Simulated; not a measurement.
# O8Ba2YCu4, a composed functional: a self-consistent calculation at fixed positions

Program: an electronic-structure code (development build), plane waves with its own PAW datasets. The cell matches entry 1540335 of the Crystallography Open Database, at 0.976 times its volume per atom.

## Input

Lengths are in Å, energies in eV and positions fractional. Keys for the starting density, mixing and convergence are left out.

```yaml
crystal:
  lattice:
    - [-3.69260382, 0.0, 0.0]
    - [0.0, -1.8894846, 12.88249788]
    - [0.0, 1.8894846, 12.88249788]
  atoms:
    - { symbol: O, position: [0.5, 0.05434, 0.05434] }
    - { symbol: O, position: [0.5, 0.94566, 0.94566] }
    - { symbol: Ba, position: [0.5, 0.63261, 0.63261] }
    - { symbol: Ba, position: [0.5, 0.36739, 0.36739] }
    - { symbol: O, position: [0.0, 0.55478, 0.55478] }
    - { symbol: O, position: [0.0, 0.44522, 0.44522] }
    - { symbol: O, position: [0.0, 0.7156, 0.7156] }
    - { symbol: O, position: [0.0, 0.2844, 0.2844] }
    - { symbol: "Y", position: [0.5, 0.0, 0.0] }
    - { symbol: O, position: [0.0, 0.14355, 0.14355] }
    - { symbol: O, position: [0.0, 0.85645, 0.85645] }
    - { symbol: Cu, position: [0.0, 0.21284, 0.21284] }
    - { symbol: Cu, position: [0.0, 0.78716, 0.78716] }
    - { symbol: Cu, position: [0.0, 0.06764, 0.06764] }
    - { symbol: Cu, position: [0.0, 0.93236, 0.93236] }
kpoints:
  mp_grid: { grid: [5, 5, 5], shift: [0.0, 0.5, 0.5] }
magnetization:
  spin_polarized: false
scf:
  occupations: { method: methfessel_paxton, width: 0.0698 }
  lower_state_search: "off"
hamiltonian:
  pseudopotentials: { kind: paw }
  xc: { exchange: { rpbe: 0.18, b88: 0.82 }, correlation: pbe }
basis:
  ecutwfc: 420
```

## Result

- Free energy: -46865.5248 eV per cell, -3124.3683 eV per atom (its zero depends on the PAW datasets)
- Energy extrapolated to zero smearing: -46865.5241 eV per cell
- Valence electrons: 155
- k-points at the start of the run: 27
- Spin: not polarised

Electrons near each atom are the smooth valence density's integral over a sphere (radii in Å: O 0.95, Ba 1.40, Y 1.40, Cu 1.40). The spheres may overlap, only waves up to 11 Å⁻¹ are summed, and the values aren't ionic charges.

| Atom | Electrons |
|---|---|
| O 1 | 6.49 |
| O 2 | 6.49 |
| Ba 3 | 7.53 |
| Ba 4 | 7.53 |
| O 5 | 5.66 |
| O 6 | 5.66 |
| O 7 | 5.71 |
| O 8 | 5.71 |
| Y 9 | 13.79 |
| O 10 | 5.78 |
| O 11 | 5.78 |
| Cu 12 | 19.82 |
| Cu 13 | 19.82 |
| Cu 14 | 20.04 |
| Cu 15 | 20.04 |

Long-wave Fourier components of the smooth valence density, as its integral over the cell times exp(-iG·r), in electrons:

| h k l | d, Å | Re | Im |
|---|---|---|---|
| 0 1 1 | 12.883 | 4.76 | 0.00 |
| 0 2 2 | 6.441 | 12.1 | 0.00 |
| 0 3 3 | 4.294 | -27.9 | 0.00 |
| 0 0 1 | 3.739 | 39.9 | 0.00 |
| 0 1 0 | 3.739 | 39.9 | 0.00 |
| 1 0 0 | 3.693 | 67.2 | 0.00 |
| 1 1 1 | 3.550 | -23.3 | 0.00 |
| 1 -1 -1 | 3.550 | -23.3 | 0.00 |
| 0 1 2 | 3.459 | -0.53 | 0.00 |
| 0 2 1 | 3.459 | -0.53 | 0.00 |
| 0 4 4 | 3.221 | -37.5 | 0.00 |
| 1 2 2 | 3.204 | 13.4 | 0.00 |
| 1 -2 -2 | 3.204 | 13.4 | 0.00 |
| 0 2 3 | 3.047 | 11.0 | 0.00 |

This state isn't known to be the ground state.
